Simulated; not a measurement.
# LaS2H2, PBE: a self-consistent calculation at fixed positions

Program: an electronic-structure code (development build), plane waves with its own PAW datasets. The cell is a known structure type with other elements put in, then strained and with its atoms displaced. It was generated, and needn't be a real material.

## Input

Lengths are in Å, energies in eV and positions fractional. Keys for the starting density, mixing and convergence are left out.

```yaml
crystal:
  lattice:
    - [2.138931, 3.598047, 0.028568]
    - [-2.003114, 3.519632, 0.027821]
    - [0.001015, 0.044235, 5.593348]
  atoms:
    - { symbol: La, position: [0.99842, 0.00628, 0.995749] }
    - { symbol: S, position: [0.323973, 0.343249, 0.246036] }
    - { symbol: S, position: [0.662429, 0.680657, 0.764224] }
    - { symbol: H, position: [0.339556, 0.329849, 0.435075] }
    - { symbol: H, position: [0.675868, 0.660312, 0.566734] }
kpoints:
  mp_grid: { grid: [5, 5, 3], shift: [0.5, 0.5, 0.0] }
magnetization:
  spin_polarized: false
scf:
  occupations: { method: fermi_dirac }
  lower_state_search: "off"
hamiltonian:
  pseudopotentials: { kind: paw }
  xc: pbe
basis:
  ecutwfc: 420
```

## Result

- Free energy: -8085.9064 eV per cell, -1617.1813 eV per atom (its zero depends on the PAW datasets)
- Energy extrapolated to zero smearing: -8085.8722 eV per cell
- Valence electrons: 25
- k-points at the start of the run: 38
- Spin: not polarised

Electrons near each atom are the smooth valence density's integral over a sphere (radii in Å: La 1.40, S 1.32, H 0.66). The spheres may overlap, only waves up to 11 Å⁻¹ are summed, and the values aren't ionic charges.

| Atom | Electrons |
|---|---|
| La 1 | 8.42 |
| S 2 | 5.97 |
| S 3 | 5.97 |
| H 4 | 1.11 |
| H 5 | 1.04 |

Long-wave Fourier components of the smooth valence density, as its integral over the cell times exp(-iG·r), in electrons:

| h k l | d, Å | Re | Im |
|---|---|---|---|
| 0 0 1 | 5.593 | 6.92 | 0.18 |
| 1 0 0 | 3.639 | 1.29 | -0.07 |
| 1 1 0 | 3.557 | 0.96 | -0.02 |
| 0 1 0 | 3.520 | 1.16 | 0.03 |
| 1 0 1 | 3.061 | -0.70 | 0.11 |
| 1 0 -1 | 3.039 | 9.84 | 0.25 |
| 1 1 1 | 3.023 | 9.59 | -0.33 |
| 0 1 1 | 2.990 | -0.59 | 0.46 |
| 1 1 -1 | 2.980 | -0.52 | -0.23 |
| 0 1 -1 | 2.969 | 9.43 | -0.41 |
| 0 0 2 | 2.796 | -0.55 | 0.51 |
| 1 0 2 | 2.226 | 3.47 | 0.09 |
| 1 1 2 | 2.215 | 2.71 | -0.07 |
| 1 0 -2 | 2.209 | 2.60 | 0.09 |

This state isn't known to be the ground state.
